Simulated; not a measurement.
# Ni2La3N3B2, r2SCAN: a self-consistent calculation at fixed positions

Program: an electronic-structure code (development build), plane waves with its own PAW datasets. The cell matches entry 1510743 of the Crystallography Open Database, at 1.033 times its volume per atom.

## Input

Lengths are in Å, energies in eV and positions fractional. Keys for the starting density, mixing and convergence are left out.

```yaml
crystal:
  lattice:
    - [-1.8855476, 1.8855476, 10.44886563]
    - [1.8855476, -1.8855476, 10.44886563]
    - [1.8855476, 1.8855476, -10.44886563]
  atoms:
    - { symbol: Ni, position: [0.25, 0.75, 0.5] }
    - { symbol: Ni, position: [0.75, 0.25, 0.5] }
    - { symbol: La, position: [0.628, 0.628, 0.0] }
    - { symbol: La, position: [0.372, 0.372, 0.0] }
    - { symbol: "N", position: [0.133, 0.133, 0.0] }
    - { symbol: "N", position: [0.867, 0.867, 0.0] }
    - { symbol: "N", position: [0.5, 0.5, 0.0] }
    - { symbol: La, position: [0.0, 0.0, 0.0] }
    - { symbol: B, position: [0.221, 0.221, 0.0] }
    - { symbol: B, position: [0.779, 0.779, 0.0] }
kpoints:
  mp_grid: { grid: [5, 5, 7], shift: [0.0, 0.0, 0.0] }
magnetization:
  spin_polarized: false
scf:
  occupations: { method: fermi_dirac }
  lower_state_search: "off"
hamiltonian:
  pseudopotentials: { kind: paw }
  xc: r2scan
basis:
  ecutwfc: 500
```

## Result

- Free energy: -31961.2897 eV per cell, -3196.1290 eV per atom (its zero depends on the PAW datasets)
- Energy extrapolated to zero smearing: -31961.2459 eV per cell
- Valence electrons: 90
- k-points at the start of the run: 54
- Spin: not polarised

Electrons near each atom are the smooth valence density's integral over a sphere (radii in Å: Ni 1.38, La 1.40, N 1.02, B 1.15). The spheres may overlap, only waves up to 11 Å⁻¹ are summed, and the values aren't ionic charges.

| Atom | Electrons |
|---|---|
| Ni 1 | 18.45 |
| Ni 2 | 18.45 |
| La 3 | 8.24 |
| La 4 | 8.24 |
| N 5 | 4.74 |
| N 6 | 4.74 |
| N 7 | 4.74 |
| La 8 | 8.19 |
| B 9 | 3.09 |
| B 10 | 3.09 |

Long-wave Fourier components of the smooth valence density, as its integral over the cell times exp(-iG·r), in electrons:

| h k l | d, Å | Re | Im |
|---|---|---|---|
| 1 1 -1 | 10.449 | -27.2 | 0.00 |
| 2 2 -2 | 5.224 | 24.3 | 0.00 |
| 1 0 -1 | 3.711 | -0.19 | 0.00 |
| 0 1 0 | 3.711 | -0.19 | 0.00 |
| 0 1 -1 | 3.711 | -0.19 | 0.00 |
| 1 0 0 | 3.711 | -0.19 | 0.00 |
| 3 3 -3 | 3.483 | -18.3 | 0.00 |
| 2 1 -2 | 3.316 | 0.27 | 0.00 |
| 1 2 -2 | 3.316 | 0.27 | 0.00 |
| 2 1 -1 | 3.316 | 0.27 | 0.00 |
| 1 2 -1 | 3.316 | 0.27 | 0.00 |
| 3 2 -3 | 2.800 | 3.15 | 0.00 |
| 2 3 -3 | 2.800 | 3.15 | 0.00 |
| 2 3 -2 | 2.800 | 3.15 | 0.00 |

This state isn't known to be the ground state.
